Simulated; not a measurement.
# Gd2Ru4Si2C2, a composed functional: a self-consistent calculation at fixed positions

Program: an electronic-structure code (development build), plane waves with its own PAW datasets. The cell matches entry 4001092 of the Crystallography Open Database, at 1.038 times its volume per atom.

## Input

Lengths are in Å, energies in eV and positions fractional. Keys for the starting density, mixing and convergence are left out.

```yaml
crystal:
  lattice:
    - [1.93898342, 5.60381396, 0.0]
    - [1.93898342, -5.60381396, 0.0]
    - [0.0, 0.0, -7.24663411]
  atoms:
    - { symbol: Gd, position: [0.04809, 0.95191, 0.75] }
    - { symbol: Gd, position: [0.95191, 0.04809, 0.25] }
    - { symbol: Ru, position: [0.66488, 0.33512, 0.44238] }
    - { symbol: Ru, position: [0.33512, 0.66488, 0.94238] }
    - { symbol: Ru, position: [0.33512, 0.66488, 0.55762] }
    - { symbol: Ru, position: [0.66488, 0.33512, 0.05762] }
    - { symbol: Si, position: [0.76927, 0.23073, 0.75] }
    - { symbol: Si, position: [0.23073, 0.76927, 0.25] }
    - { symbol: C, position: [0.5, 0.5, 0.0] }
    - { symbol: C, position: [0.5, 0.5, 0.5] }
kpoints:
  mp_grid: { grid: [5, 5, 3], shift: [0.0, 0.0, 0.0] }
magnetization:
  spin_polarized: false
scf:
  occupations: { method: fermi_dirac }
  lower_state_search: "off"
hamiltonian:
  pseudopotentials: { kind: paw }
  xc:
    exchange: { pbe: { weight: 1.0, kappa: 0.456, mu: 0.1342 } }
    correlation: pbe
basis:
  ecutwfc: 420
```

## Result

- Free energy: -43416.8166 eV per cell, -4341.6817 eV per atom (its zero depends on the PAW datasets)
- Energy extrapolated to zero smearing: -43415.9203 eV per cell
- Valence electrons: 116
- k-points at the start of the run: 18
- Spin: not polarised

Electrons near each atom are the smooth valence density's integral over a sphere (radii in Å: Gd 1.40, Ru 1.40, Si 1.40, C 1.06). The spheres may overlap, only waves up to 11 Å⁻¹ are summed, and the values aren't ionic charges.

| Atom | Electrons |
|---|---|
| Gd 1 | 15.83 |
| Gd 2 | 15.83 |
| Ru 3 | 15.48 |
| Ru 4 | 15.48 |
| Ru 5 | 15.48 |
| Ru 6 | 15.48 |
| Si 7 | 3.77 |
| Si 8 | 3.77 |
| C 9 | 3.91 |
| C 10 | 3.91 |

Long-wave Fourier components of the smooth valence density, as its integral over the cell times exp(-iG·r), in electrons:

| h k l | d, Å | Re | Im |
|---|---|---|---|
| 1 -1 0 | 5.604 | -0.21 | 0.00 |
| 1 -1 1 | 4.433 | -1.19 | 0.00 |
| 1 -1 -1 | 4.433 | 1.19 | 0.00 |
| 0 1 0 | 3.665 | -4.80 | 0.00 |
| 1 0 0 | 3.665 | -4.80 | 0.00 |
| 0 0 2 | 3.623 | 11.4 | 0.00 |
| 0 1 1 | 3.270 | -16.6 | 0.00 |
| 0 1 -1 | 3.270 | 16.6 | 0.00 |
| 1 0 1 | 3.270 | 16.6 | 0.00 |
| 1 0 -1 | 3.270 | -16.6 | 0.00 |
| 1 -1 2 | 3.043 | -24.7 | 0.00 |
| 1 -1 -2 | 3.043 | -24.7 | 0.00 |
| 2 -2 0 | 2.802 | -6.87 | 0.00 |
| 1 -2 0 | 2.691 | 41.6 | 0.00 |

This state isn't known to be the ground state.
